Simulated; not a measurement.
# Cu2Ge2Ce2, HSE06: a self-consistent calculation at fixed positions

Program: an electronic-structure code (development build), plane waves with its own PAW datasets. The cell matches entry 1528231 of the Crystallography Open Database, at 1.002 times its volume per atom.

## Input

Lengths are in Å, energies in eV and positions fractional. Keys for the starting density, mixing and convergence are left out.

```yaml
crystal:
  lattice:
    - [4.31319043, 0.0, 0.0]
    - [-2.15659521, 3.73533697, 0.0]
    - [0.0, 0.0, 7.93703077]
  atoms:
    - { symbol: Cu, position: [0.3333, 0.6667, 0.25], spin: 1.0 }
    - { symbol: Cu, position: [0.6666, 0.3333, 0.75], spin: 1.0 }
    - { symbol: Ge, position: [0.3333, 0.6667, 0.75], spin: 0.0 }
    - { symbol: Ge, position: [0.6666, 0.3333, 0.25], spin: 0.0 }
    - { symbol: Ce, position: [0.0, 0.0, 0.0], spin: 1.0 }
    - { symbol: Ce, position: [0.0, 0.0, 0.5], spin: 1.0 }
kpoints:
  mp_grid: { grid: [3, 3, 1], shift: [0, 0, 0] }
magnetization:
  spin_polarized: true
scf:
  occupations: { method: fermi_dirac }
hamiltonian:
  pseudopotentials: { kind: paw }
  xc: hse06
basis:
  ecutwfc: 420
```

## Result

The hybrid ran on the mesh above. Its free energy and density were then corrected to a 5×5×3 mesh, by adding the change that a PBE run showed between the two meshes.

- Free energy: -35002.6907 eV per cell, -5833.7818 eV per atom (its zero depends on the PAW datasets)
- Valence electrons: 90
- k-points at the start of the run: 4
- Spin: collinear
- Total spin moment of the cell: about 2.5 μB

Electrons near each atom are the smooth valence density's integral over a sphere (radii in Å: Cu 1.40, Ge 1.40, Ce 1.40). The spheres may overlap, only waves up to 11 Å⁻¹ are summed, and the values aren't ionic charges. The spin moments are the program's own, from other spheres that don't overlap.

| Atom | Electrons | Spin moment, μB |
|---|---|---|
| Cu 1 | 18.67 | 0.04 |
| Cu 2 | 18.67 | 0.04 |
| Ge 3 | 13.12 | -0.01 |
| Ge 4 | 13.12 | -0.01 |
| Ce 5 | 9.38 | 1.10 |
| Ce 6 | 9.38 | 1.10 |

Long-wave Fourier components of the smooth valence density, as its integral over the cell times exp(-iG·r), in electrons:

| h k l | d, Å | Re | Im |
|---|---|---|---|
| 0 0 2 | 3.969 | -41.4 | 0.00 |
| 0 1 0 | 3.735 | -14.4 | 0.00 |
| 1 -1 0 | 3.735 | -14.4 | -0.01 |
| 1 0 0 | 3.735 | -14.4 | -0.01 |
| 0 1 1 | 3.380 | 8.62 | 0.00 |
| 0 1 -1 | 3.380 | -8.62 | 0.00 |
| 1 -1 1 | 3.380 | 8.61 | 0.00 |
| 1 -1 -1 | 3.380 | -8.61 | 0.00 |
| 1 0 1 | 3.380 | -8.61 | 0.00 |
| 1 0 -1 | 3.380 | 8.61 | 0.00 |
| 0 1 2 | 2.720 | 30.6 | 0.00 |
| 0 1 -2 | 2.720 | 30.6 | 0.00 |
| 1 0 2 | 2.720 | 30.6 | 0.01 |
| 1 0 -2 | 2.720 | 30.6 | 0.01 |

This state isn't known to be the ground state. A hybrid can settle in a wrong state on a partly filled d or f shell, so these values are doubtful.
